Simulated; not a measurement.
# Na2O10Ge2Ta2, PBE: a self-consistent calculation at fixed positions

Program: an electronic-structure code (development build), plane waves with its own PAW datasets. The cell matches entry 1535355 of the Crystallography Open Database, at 0.992 times its volume per atom.

## Input

Lengths are in Å, energies in eV and positions fractional. Keys for the starting density, mixing and convergence are left out.

```yaml
crystal:
  lattice:
    - [3.412748, 4.446597, 0.0]
    - [3.412748, -4.446597, 0.0]
    - [3.099601, 0.0, -6.717384]
  atoms:
    - { symbol: Na, position: [0.321, 0.679, 0.25] }
    - { symbol: Na, position: [0.679, 0.321, 0.75] }
    - { symbol: O, position: [0.062, 0.938, 0.25] }
    - { symbol: O, position: [0.938, 0.062, 0.75] }
    - { symbol: Ge, position: [0.3183, 0.6817, 0.75] }
    - { symbol: Ge, position: [0.6817, 0.3183, 0.25] }
    - { symbol: O, position: [0.641, 0.741, 0.594] }
    - { symbol: O, position: [0.259, 0.359, 0.906] }
    - { symbol: O, position: [0.359, 0.259, 0.406] }
    - { symbol: O, position: [0.741, 0.641, 0.094] }
    - { symbol: Ta, position: [0.0, 0.0, 0.0] }
    - { symbol: Ta, position: [0.0, 0.0, 0.5] }
    - { symbol: O, position: [0.294, 0.894, 0.89] }
    - { symbol: O, position: [0.106, 0.706, 0.61] }
    - { symbol: O, position: [0.706, 0.106, 0.11] }
    - { symbol: O, position: [0.894, 0.294, 0.39] }
kpoints:
  mp_grid: { grid: [4, 4, 3], shift: [0.5, 0.5, 0.5] }
magnetization:
  spin_polarized: false
scf:
  occupations: { method: fermi_dirac }
  lower_state_search: "off"
hamiltonian:
  pseudopotentials: { kind: paw }
  xc: pbe
basis:
  ecutwfc: 420
```

## Result

- Free energy: -37113.0084 eV per cell, -2319.5630 eV per atom (its zero depends on the PAW datasets)
- Energy extrapolated to zero smearing: -37113.0084 eV per cell
- Valence electrons: 132
- k-points at the start of the run: 16
- Spin: not polarised

Electrons near each atom are the smooth valence density's integral over a sphere (radii in Å: Na 1.40, O 0.95, Ge 1.40, Ta 1.40). The spheres may overlap, only waves up to 11 Å⁻¹ are summed, and the values aren't ionic charges.

| Atom | Electrons |
|---|---|
| Na 1 | 8.33 |
| Na 2 | 8.33 |
| O 3 | 5.85 |
| O 4 | 5.85 |
| Ge 5 | 14.72 |
| Ge 6 | 14.72 |
| O 7 | 5.80 |
| O 8 | 5.80 |
| O 9 | 5.80 |
| O 10 | 5.80 |
| Ta 11 | 12.12 |
| Ta 12 | 12.12 |
| O 13 | 5.81 |
| O 14 | 5.81 |
| O 15 | 5.81 |
| O 16 | 5.81 |

Long-wave Fourier components of the smooth valence density, as its integral over the cell times exp(-iG·r), in electrons:

| h k l | d, Å | Re | Im |
|---|---|---|---|
| 1 0 0 | 5.085 | 11.1 | 0.00 |
| 0 1 0 | 5.085 | 11.1 | 0.00 |
| 1 0 1 | 4.956 | 11.6 | 0.00 |
| 0 1 1 | 4.956 | -11.6 | 0.00 |
| 1 -1 0 | 4.447 | 1.44 | 0.00 |
| 1 -1 1 | 3.708 | -10.8 | 0.00 |
| 1 -1 -1 | 3.708 | 10.8 | 0.00 |
| 1 0 -1 | 3.514 | -16.6 | 0.00 |
| 0 1 -1 | 3.514 | 16.6 | 0.00 |
| 0 1 2 | 3.389 | 37.3 | 0.00 |
| 1 0 2 | 3.389 | 37.3 | 0.00 |
| 0 0 2 | 3.359 | -18.4 | 0.00 |
| 1 1 0 | 3.099 | 48.6 | 0.00 |
| 1 1 2 | 2.984 | -27.2 | 0.00 |

This state isn't known to be the ground state.
